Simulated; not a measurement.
# Mn2Pd4Sb2, a composed functional: a self-consistent calculation at fixed positions

Program: an electronic-structure code (development build), plane waves with its own PAW datasets. The cell is a crystal's, with a point defect. It was generated, and needn't be a real material.

## Input

Lengths are in Å, energies in eV and positions fractional. Keys for the starting density, mixing and convergence are left out.

```yaml
crystal:
  lattice:
    - [-3.159587, 6.484748, 3.066166]
    - [3.25338, -0.018676, 3.197311]
    - [3.226411, 3.271639, 0.008293]
  atoms:
    - { symbol: Mn, position: [0.967926, 0.00843, 0.988412] }
    - { symbol: Mn, position: [0.547593, 0.569401, 0.962565] }
    - { symbol: Pd, position: [0.137281, 0.356777, 0.236099] }
    - { symbol: Pd, position: [0.655355, 0.86098, 0.284543] }
    - { symbol: Sb, position: [0.344829, 0.121907, 0.800174] }
    - { symbol: Pd, position: [0.872946, 0.650261, 0.829354] }
    - { symbol: Pd, position: [0.251668, 0.73993, 0.446251] }
    - { symbol: Sb, position: [0.730936, 0.161284, 0.491713] }
kpoints:
  mp_grid: { grid: [3, 5, 5], shift: [0.0, 0.5, 0.5] }
magnetization:
  spin_polarized: false
scf:
  occupations: { method: gaussian, width: 0.057 }
  lower_state_search: "off"
hamiltonian:
  pseudopotentials: { kind: paw }
  xc: { exchange: { rpw86: 0.79, rpbe: 0.21 }, correlation: lda }
basis:
  ecutwfc: 420
```

## Result

- Free energy: -49299.2155 eV per cell, -6162.4019 eV per atom (its zero depends on the PAW datasets)
- Energy extrapolated to zero smearing: -49299.2033 eV per cell
- Valence electrons: 132
- k-points at the start of the run: 38
- Spin: not polarised

Electrons near each atom are the smooth valence density's integral over a sphere (radii in Å: Mn 1.40, Pd 1.40, Sb 1.40). The spheres may overlap, only waves up to 11 Å⁻¹ are summed, and the values aren't ionic charges.

| Atom | Electrons |
|---|---|
| Mn 1 | 14.66 |
| Mn 2 | 14.61 |
| Pd 3 | 17.32 |
| Pd 4 | 17.87 |
| Sb 5 | 13.30 |
| Pd 6 | 17.66 |
| Pd 7 | 17.48 |
| Sb 8 | 13.71 |

Long-wave Fourier components of the smooth valence density, as the integral over the cell of the density times exp(-iG·r), in electrons:

| h k l | d, Å | Re | Im |
|---|---|---|---|
| 1 0 0 | 7.301 | 4.12 | 5.52 |
| 1 0 1 | 3.935 | 2.55 | 6.52 |
| 0 1 1 | 3.902 | -7.89 | -1.43 |
| 0 1 0 | 3.868 | 5.73 | 12.7 |
| 1 -1 0 | 3.752 | 10.4 | 12.7 |
| 1 1 1 | 3.723 | -5.10 | -10.0 |
| 0 0 1 | 3.709 | 7.88 | -6.33 |
| 2 0 0 | 3.650 | -14.2 | -6.93 |
| 2 0 1 | 3.261 | -2.26 | 20.7 |
| 1 -1 -1 | 3.216 | -0.95 | -16.4 |
| 1 1 0 | 3.159 | -7.39 | 1.38 |
| 2 -1 0 | 2.978 | -2.13 | 8.69 |
| 2 1 1 | 2.934 | -3.73 | 16.4 |
| 1 0 -1 | 2.907 | 9.97 | 6.41 |

This state isn't known to be the ground state. Spin polarisation was switched off, and a magnetic state may lie much lower.
